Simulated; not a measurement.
# Sr2Sn2Au, PBE: a self-consistent calculation at fixed positions

Program: an electronic-structure code (development build), plane waves with its own PAW datasets. The cell is a crystal's, with a point defect. It was generated, and needn't be a real material.

## Input

Lengths are in Å, energies in eV and positions fractional. Keys for the starting density, mixing and convergence are left out.

```yaml
crystal:
  lattice:
    - [2.344623, 4.005186, -0.00115]
    - [-2.391469, 4.032232, 0.031657]
    - [-0.053552, 0.028751, 7.556713]
  atoms:
    - { symbol: Sr, position: [0.91728, 0.000304, 0.009171] }
    - { symbol: Sr, position: [0.059459, 0.972066, 0.488952] }
    - { symbol: Sn, position: [0.691837, 0.654023, 0.796872] }
    - { symbol: Sn, position: [0.333123, 0.336908, 0.30212] }
    - { symbol: Au, position: [0.267932, 0.369287, 0.705188] }
kpoints:
  mp_grid: { grid: [5, 5, 3], shift: [0.5, 0.0, 0.0] }
magnetization:
  spin_polarized: false
scf:
  occupations: { method: fermi_dirac }
  lower_state_search: "off"
hamiltonian:
  pseudopotentials: { kind: paw }
  xc: pbe
basis:
  ecutwfc: 420
```

## Result

- Free energy: -32286.7914 eV per cell, -6457.3583 eV per atom (its zero depends on the PAW datasets)
- Energy extrapolated to zero smearing: -32286.7077 eV per cell
- Valence electrons: 67
- k-points at the start of the run: 38
- Spin: not polarised

Electrons near each atom are the smooth valence density's integral over a sphere (radii in Å: Sr 1.40, Sn 1.40, Au 1.40). The spheres may overlap, only waves up to 11 Å⁻¹ are summed, and the values aren't ionic charges.

| Atom | Electrons |
|---|---|
| Sr 1 | 8.12 |
| Sr 2 | 8.20 |
| Sn 3 | 12.48 |
| Sn 4 | 12.30 |
| Au 5 | 17.99 |

Long-wave Fourier components of the smooth valence density, as its integral over the cell times exp(-iG·r), in electrons:

| h k l | d, Å | Re | Im |
|---|---|---|---|
| 0 0 1 | 7.556 | -5.29 | 15.8 |
| 0 1 0 | 4.101 | -8.61 | -9.81 |
| 1 0 0 | 4.060 | 0.86 | -12.8 |
| 1 1 0 | 4.018 | -8.60 | 13.3 |
| 0 0 2 | 3.778 | -15.9 | 4.07 |
| 0 1 1 | 3.628 | -2.82 | -3.37 |
| 1 0 -1 | 3.588 | 3.73 | 14.5 |
| 0 1 -1 | 3.580 | 8.02 | 16.5 |
| 1 0 1 | 3.564 | -2.64 | 12.8 |
| 1 1 1 | 3.559 | 7.07 | -13.7 |
| 1 1 -1 | 3.537 | -3.66 | 5.85 |
| 0 1 2 | 2.801 | 17.5 | 6.63 |
| 1 0 -2 | 2.777 | 19.1 | 12.0 |
| 1 1 2 | 2.763 | 24.2 | -6.47 |

This state isn't known to be the ground state.
